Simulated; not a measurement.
# K4O4Al3In3Er3, PBE: a self-consistent calculation at fixed positions

Program: an electronic-structure code (development build), plane waves with its own PAW datasets. The cell is a stack of two films. It was generated, and needn't be a real material.

## Input

Lengths are in Å, energies in eV and positions fractional. Keys for the starting density, mixing and convergence are left out.

```yaml
crystal:
  lattice:
    - [7.59239, 0.087965, 0.043055]
    - [-0.045802, -4.092115, 0.022923]
    - [0.077004, -0.078739, 13.164716]
  atoms:
    - { symbol: K, position: [0.701175, 0.493599, 0.116284] }
    - { symbol: K, position: [0.980652, 0.012475, 0.338517] }
    - { symbol: K, position: [0.208616, 0.521741, 0.114969] }
    - { symbol: K, position: [0.482774, 0.000656, 0.338056] }
    - { symbol: O, position: [0.958971, 0.865866, 0.113248] }
    - { symbol: O, position: [0.740228, 0.346209, 0.340416] }
    - { symbol: O, position: [0.446008, 0.158454, 0.113435] }
    - { symbol: O, position: [0.236385, 0.678144, 0.34049] }
    - { symbol: Al, position: [0.661583, 0.146428, 0.916859] }
    - { symbol: In, position: [0.035296, 0.624472, 0.540688] }
    - { symbol: In, position: [0.930818, 0.628358, 0.914853] }
    - { symbol: In, position: [0.541615, 0.633154, 0.783652] }
    - { symbol: Er, position: [0.869632, 0.136536, 0.708353] }
    - { symbol: Er, position: [0.25485, 0.139867, 0.91211] }
    - { symbol: Er, position: [0.370552, 0.151361, 0.614911] }
    - { symbol: Al, position: [0.672149, 0.634923, 0.580346] }
    - { symbol: Al, position: [0.163247, 0.637439, 0.748366] }
kpoints:
  mp_grid: { grid: [3, 5, 2], shift: [0.5, 0.5, 0.5] }
magnetization:
  spin_polarized: false
scf:
  occupations: { method: fermi_dirac }
  lower_state_search: "off"
hamiltonian:
  pseudopotentials: { kind: paw }
  xc: pbe
basis:
  ecutwfc: 420
```

## Result

- Free energy: -63079.6845 eV per cell, -3710.5697 eV per atom (its zero depends on the PAW datasets)
- Energy extrapolated to zero smearing: -63078.6599 eV per cell
- Valence electrons: 174
- k-points at the start of the run: 15
- Spin: not polarised

Electrons near each atom are the smooth valence density's integral over a sphere (radii in Å: K 1.40, O 0.95, Al 1.40, In 1.40, Er 1.40). The spheres may overlap, only waves up to 11 Å⁻¹ are summed, and the values aren't ionic charges.

| Atom | Electrons |
|---|---|
| K 1 | 7.97 |
| K 2 | 7.97 |
| K 3 | 7.97 |
| K 4 | 7.97 |
| O 5 | 5.39 |
| O 6 | 5.39 |
| O 7 | 5.42 |
| O 8 | 5.40 |
| Al 9 | 1.90 |
| In 10 | 11.41 |
| In 11 | 11.50 |
| In 12 | 11.58 |
| Er 13 | 20.03 |
| Er 14 | 19.97 |
| Er 15 | 19.96 |
| Al 16 | 1.93 |
| Al 17 | 2.11 |

Long-wave Fourier components of the smooth valence density, as its integral over the cell times exp(-iG·r), in electrons:

| h k l | d, Å | Re | Im |
|---|---|---|---|
| 0 0 1 | 13.163 | 4.28 | 29.2 |
| 1 0 0 | 7.590 | 8.86 | -13.1 |
| 1 0 1 | 6.609 | 2.69 | -2.02 |
| 0 0 2 | 6.582 | -9.27 | -5.25 |
| 1 0 -1 | 6.543 | 0.61 | -4.42 |
| 1 0 2 | 5.002 | 11.3 | -16.0 |
| 1 0 -2 | 4.944 | 4.76 | -26.2 |
| 0 0 3 | 4.388 | 18.1 | 6.76 |
| 0 1 0 | 4.091 | 12.7 | -18.7 |
| 0 1 1 | 3.920 | 7.12 | 11.0 |
| 0 1 -1 | 3.894 | -23.9 | -6.84 |
| 1 0 3 | 3.818 | 31.7 | 5.16 |
| 2 0 0 | 3.795 | 1.62 | 30.2 |
| 1 0 -3 | 3.780 | -30.7 | 1.44 |

This state isn't known to be the ground state.
